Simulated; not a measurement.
# I2Sr2O6, PBE: a self-consistent calculation at fixed positions

Program: an electronic-structure code (development build), plane waves with its own PAW datasets. The cell is disordered. It was generated, and needn't be a real material.

## Input

Lengths are in Å, energies in eV and positions fractional. Keys for the starting density, mixing and convergence are left out.

```yaml
crystal:
  lattice:
    - [5.581662, 1.140536, -1.439756]
    - [0.101789, 5.544521, 0.536647]
    - [-1.203447, -0.314317, 6.009322]
  atoms:
    - { symbol: I, position: [0.549742, 0.24547, 0.143086] }
    - { symbol: I, position: [0.640109, 0.739215, 0.337658] }
    - { symbol: Sr, position: [0.156294, 0.959213, 0.451744] }
    - { symbol: Sr, position: [0.873574, 0.417397, 0.873309] }
    - { symbol: O, position: [0.151642, 0.948842, 0.900778] }
    - { symbol: O, position: [0.273238, 0.614657, 0.876369] }
    - { symbol: O, position: [0.030313, 0.497703, 0.354298] }
    - { symbol: O, position: [0.381996, 0.371806, 0.422375] }
    - { symbol: O, position: [0.764956, 0.919885, 0.990192] }
    - { symbol: O, position: [0.314816, 0.343125, 0.707936] }
kpoints:
  mp_grid: { grid: [4, 4, 4], shift: [0.5, 0.0, 0.0] }
magnetization:
  spin_polarized: false
scf:
  occupations: { method: fermi_dirac }
  lower_state_search: "off"
hamiltonian:
  pseudopotentials: { kind: paw }
  xc: pbe
basis:
  ecutwfc: 420
```

## Result

- Free energy: -25506.1209 eV per cell, -2550.6121 eV per atom (its zero depends on the PAW datasets)
- Energy extrapolated to zero smearing: -25505.9975 eV per cell
- Valence electrons: 90
- k-points at the start of the run: 32
- Spin: not polarised

Electrons near each atom are the smooth valence density's integral over a sphere (radii in Å: I 1.40, Sr 1.40, O 0.95). The spheres may overlap, only waves up to 11 Å⁻¹ are summed, and the values aren't ionic charges.

| Atom | Electrons |
|---|---|
| I 1 | 14.97 |
| I 2 | 15.08 |
| Sr 3 | 7.97 |
| Sr 4 | 7.94 |
| O 5 | 5.34 |
| O 6 | 5.35 |
| O 7 | 5.38 |
| O 8 | 5.37 |
| O 9 | 5.38 |
| O 10 | 5.34 |

Long-wave Fourier components of the smooth valence density, as its integral over the cell times exp(-iG·r), in electrons:

| h k l | d, Å | Re | Im |
|---|---|---|---|
| 0 0 1 | 5.470 | 3.83 | -14.1 |
| 0 1 0 | 5.421 | -6.02 | -2.18 |
| 1 0 0 | 5.149 | -10.7 | 0.05 |
| 1 0 -1 | 5.061 | -15.6 | -7.46 |
| 1 1 0 | 4.246 | -4.34 | 8.50 |
| 0 1 1 | 4.146 | 6.42 | -9.02 |
| 1 1 -1 | 3.891 | 5.99 | 1.25 |
| 0 1 -1 | 3.611 | 2.04 | -5.11 |
| 1 -1 -1 | 3.534 | -9.46 | 0.34 |
| 1 -1 0 | 3.371 | 8.17 | -5.53 |
| 1 0 1 | 3.113 | 12.5 | 19.0 |
| 1 0 -2 | 3.054 | 3.58 | -14.8 |
| 1 1 1 | 2.992 | 10.4 | 15.4 |
| 2 0 -1 | 2.886 | 14.7 | 17.5 |

This state isn't known to be the ground state.
